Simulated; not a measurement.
# Ba2VN2, a composed functional: a self-consistent calculation at fixed positions

Program: an electronic-structure code (development build), plane waves with its own PAW datasets. The cell is a known structure type with other elements put in, at an estimated volume. It was generated, and needn't be a real material.

## Input

Lengths are in Å, energies in eV and positions fractional. Keys for the starting density, mixing and convergence are left out.

```yaml
crystal:
  lattice:
    - [0.0, 4.18817, 0.0]
    - [4.18817, 0.0, 0.0]
    - [2.094085, 2.094085, -6.584364]
  atoms:
    - { symbol: Ba, position: [0.3443, 0.3443, 0.3114], spin: 0.0 }
    - { symbol: Ba, position: [0.6557, 0.6557, 0.6886], spin: 0.0 }
    - { symbol: V, position: [0.0, 0.0, 0.0], spin: 2.0 }
    - { symbol: "N", position: [0.1411, 0.1411, 0.7178], spin: 0.0 }
    - { symbol: "N", position: [0.8589, 0.8589, 0.2822], spin: 0.0 }
kpoints:
  mp_grid: { grid: [5, 5, 3], shift: [0, 0, 0] }
magnetization:
  spin_polarized: true
scf:
  occupations: { method: fermi_dirac }
hamiltonian:
  pseudopotentials: { kind: paw }
  xc: { exchange: pbesol, correlation: pbesol, exx: { coeff: 0.405 } }
basis:
  ecutwfc: 420
```

## Result

- Free energy: -15478.2567 eV per cell, -3095.6513 eV per atom (its zero depends on the PAW datasets)
- Energy extrapolated to zero smearing: -15478.2567 eV per cell
- Valence electrons: 43
- k-points at the start of the run: 24
- Spin: collinear
- Total spin moment of the cell: about 3.0 μB

Electrons near each atom are the smooth valence density's integral over a sphere (radii in Å: Ba 1.40, V 1.40, N 1.02). The spheres may overlap, only waves up to 11 Å⁻¹ are summed, and the values aren't ionic charges. The spin moments are the program's own, from other spheres that don't overlap.

| Atom | Electrons | Spin moment, μB |
|---|---|---|
| Ba 1 | 7.38 | 0.03 |
| Ba 2 | 7.38 | 0.03 |
| V 3 | 12.65 | 1.63 |
| N 4 | 4.82 | -0.15 |
| N 5 | 4.82 | -0.15 |

Long-wave Fourier components of the smooth valence density, as its integral over the cell times exp(-iG·r), in electrons:

| h k l | d, Å | Re | Im |
|---|---|---|---|
| 0 0 1 | 6.584 | 3.86 | 0.00 |
| 0 1 0 | 3.991 | 9.47 | 0.00 |
| 0 1 1 | 3.991 | 9.47 | 0.00 |
| 1 0 0 | 3.991 | 9.47 | 0.00 |
| 1 0 1 | 3.991 | 9.47 | 0.00 |
| 0 0 2 | 3.292 | -4.26 | 0.00 |
| 0 1 2 | 3.030 | 8.87 | 0.00 |
| 0 1 -1 | 3.030 | 8.87 | 0.00 |
| 1 0 2 | 3.030 | 8.87 | 0.00 |
| 1 0 -1 | 3.030 | 8.87 | 0.00 |
| 1 1 1 | 2.962 | 22.0 | 0.00 |
| 1 -1 0 | 2.962 | 22.0 | 0.00 |
| 1 1 0 | 2.701 | 4.20 | 0.00 |
| 1 1 2 | 2.701 | 4.20 | 0.00 |

This state isn't known to be the ground state.
